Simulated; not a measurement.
# Ba2O6MnW, r2SCAN +U: a self-consistent calculation at fixed positions

Program: an electronic-structure code (development build), plane waves with its own PAW datasets. The cell matches entry 1528638 of the Crystallography Open Database, at 0.999 times its volume per atom.

## Input

Lengths are in Å, energies in eV and positions fractional. Keys for the starting density, mixing and convergence are left out.

```yaml
crystal:
  lattice:
    - [0.0, 4.095386, 4.095386]
    - [4.095386, 0.0, 4.095386]
    - [4.095386, 4.095386, 0.0]
  atoms:
    - { symbol: Ba, position: [0.25, 0.25, 0.25] }
    - { symbol: Ba, position: [0.75, 0.75, 0.75] }
    - { symbol: O, position: [0.75, 0.25, 0.25] }
    - { symbol: O, position: [0.25, 0.75, 0.25] }
    - { symbol: O, position: [0.25, 0.75, 0.75] }
    - { symbol: O, position: [0.75, 0.25, 0.75] }
    - { symbol: O, position: [0.25, 0.25, 0.75] }
    - { symbol: O, position: [0.75, 0.75, 0.25] }
    - { symbol: Mn, position: [0.0, 0.0, 0.0] }
    - { symbol: W, position: [0.5, 0.5, 0.5] }
kpoints:
  mp_grid: { grid: [4, 4, 4], shift: [0.0, 0.0, 0.0] }
magnetization:
  spin_polarized: true
scf:
  occupations: { method: fermi_dirac }
hamiltonian:
  pseudopotentials: { kind: paw }
  xc: r2scan
  hubbard:
    projectors: all-electron-ortho-atomic
    sites:
      - { species: Mn, l: d, u_eff: 1.32 }
      - { species: W, l: d, u_eff: 2.18 }
    double_counting: amf
basis:
  ecutwfc: 500
```

## Result

- Free energy: -29652.7814 eV per cell, -2965.2781 eV per atom (its zero depends on the PAW datasets)
- Energy extrapolated to zero smearing: -29652.7386 eV per cell
- Valence electrons: 85
- k-points at the start of the run: 36 (the crystal's symmetry wasn't imposed)
- Spin: collinear
- Total spin moment of the cell: about 4.3 μB

Electrons near each atom are the smooth valence density's integral over a sphere (radii in Å: Ba 1.40, O 0.95, Mn 1.40, W 1.40). The spheres may overlap, only waves up to 11 Å⁻¹ are summed, and the values aren't ionic charges. The spin moments are the program's own, from other spheres that don't overlap.

| Atom | Electrons | Spin moment, μB |
|---|---|---|
| Ba 1 | 7.38 | 0.00 |
| Ba 2 | 7.38 | 0.00 |
| O 3 | 5.71 | 0.03 |
| O 4 | 5.71 | 0.03 |
| O 5 | 5.71 | 0.03 |
| O 6 | 5.71 | 0.03 |
| O 7 | 5.71 | 0.03 |
| O 8 | 5.71 | 0.03 |
| Mn 9 | 14.67 | 3.75 |
| W 10 | 12.58 | -0.07 |

Long-wave Fourier components of the smooth valence density, as the integral over the cell of the density times exp(-iG·r), in electrons:

| h k l | d, Å | Re | Im |
|---|---|---|---|
| 0 0 1 | 4.729 | 2.31 | 0.00 |
| 0 1 0 | 4.729 | 2.31 | 0.00 |
| 1 0 0 | 4.729 | 2.31 | 0.00 |
| 1 1 1 | 4.729 | 2.31 | 0.00 |
| 0 1 1 | 4.095 | 21.0 | 0.00 |
| 1 0 1 | 4.095 | 21.0 | 0.00 |
| 1 1 0 | 4.095 | 21.0 | 0.00 |
| 0 1 -1 | 2.896 | 14.4 | 0.00 |
| 1 0 -1 | 2.896 | 14.4 | 0.00 |
| 1 1 2 | 2.896 | 14.4 | 0.00 |
| 1 2 1 | 2.896 | 14.4 | 0.00 |
| 1 -1 0 | 2.896 | 14.4 | 0.00 |
| 2 1 1 | 2.896 | 14.4 | 0.00 |
| 0 1 2 | 2.470 | 3.51 | 0.00 |

This state isn't known to be the ground state.
